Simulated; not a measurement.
# Tb4Se3N2, PBE: a self-consistent calculation at fixed positions

Program: an electronic-structure code (development build), plane waves with its own PAW datasets. The cell is disordered. It was generated, and needn't be a real material.

## Input

Lengths are in Å, energies in eV and positions fractional. Keys for the starting density, mixing and convergence are left out.

```yaml
crystal:
  lattice:
    - [6.14508, 0.00857, 0.01401]
    - [-0.606901, 5.014808, -0.18101]
    - [0.899366, 0.333509, 7.343921]
  atoms:
    - { symbol: Tb, position: [0.148982, 0.088411, 0.07483] }
    - { symbol: Tb, position: [0.275233, 0.733497, 0.675996] }
    - { symbol: Se, position: [0.443282, 0.142914, 0.376941] }
    - { symbol: "N", position: [0.715647, 0.65965, 0.698321] }
    - { symbol: "N", position: [0.658051, 0.717283, 0.447945] }
    - { symbol: Se, position: [0.626398, 0.050988, 0.870524] }
    - { symbol: Se, position: [0.286491, 0.62134, 0.271778] }
    - { symbol: Tb, position: [0.747663, 0.529265, 0.103746] }
    - { symbol: Tb, position: [0.918423, 0.215708, 0.518382] }
kpoints:
  mp_grid: { grid: [3, 4, 3], shift: [0.0, 0.0, 0.5] }
magnetization:
  spin_polarized: false
scf:
  occupations: { method: fermi_dirac }
  lower_state_search: "off"
hamiltonian:
  pseudopotentials: { kind: paw }
  xc: pbe
basis:
  ecutwfc: 420
```

## Result

- Free energy: -56932.4491 eV per cell, -6325.8277 eV per atom (its zero depends on the PAW datasets)
- Energy extrapolated to zero smearing: -56930.7790 eV per cell
- Valence electrons: 134
- k-points at the start of the run: 19
- Spin: not polarised

Electrons near each atom are the smooth valence density's integral over a sphere (radii in Å: Tb 1.40, Se 1.40, N 1.02). The spheres may overlap, only waves up to 11 Å⁻¹ are summed, and the values aren't ionic charges.

| Atom | Electrons |
|---|---|
| Tb 1 | 16.87 |
| Tb 2 | 16.80 |
| Se 3 | 14.94 |
| N 4 | 4.36 |
| N 5 | 4.39 |
| Se 6 | 14.95 |
| Se 7 | 14.98 |
| Tb 8 | 16.79 |
| Tb 9 | 16.77 |

Long-wave Fourier components of the smooth valence density, as its integral over the cell times exp(-iG·r), in electrons:

| h k l | d, Å | Re | Im |
|---|---|---|---|
| 0 0 1 | 7.349 | -4.27 | -12.2 |
| 1 0 0 | 6.054 | -9.33 | -5.35 |
| 0 1 0 | 5.019 | 8.04 | -2.67 |
| 1 0 1 | 4.986 | -8.94 | 7.91 |
| 1 0 -1 | 4.412 | 11.3 | 6.97 |
| 0 1 1 | 4.163 | -7.30 | 13.9 |
| 0 1 -1 | 4.126 | 12.8 | -11.6 |
| 1 -1 0 | 4.112 | -16.3 | 2.78 |
| 1 -1 1 | 3.711 | -0.49 | -35.4 |
| 0 0 2 | 3.675 | 4.12 | -9.55 |
| 1 1 0 | 3.656 | 9.79 | -18.5 |
| 1 -1 -1 | 3.477 | 27.9 | -3.04 |
| 1 1 1 | 3.385 | -16.3 | -1.07 |
| 1 0 2 | 3.330 | 12.3 | -6.50 |

This state isn't known to be the ground state.
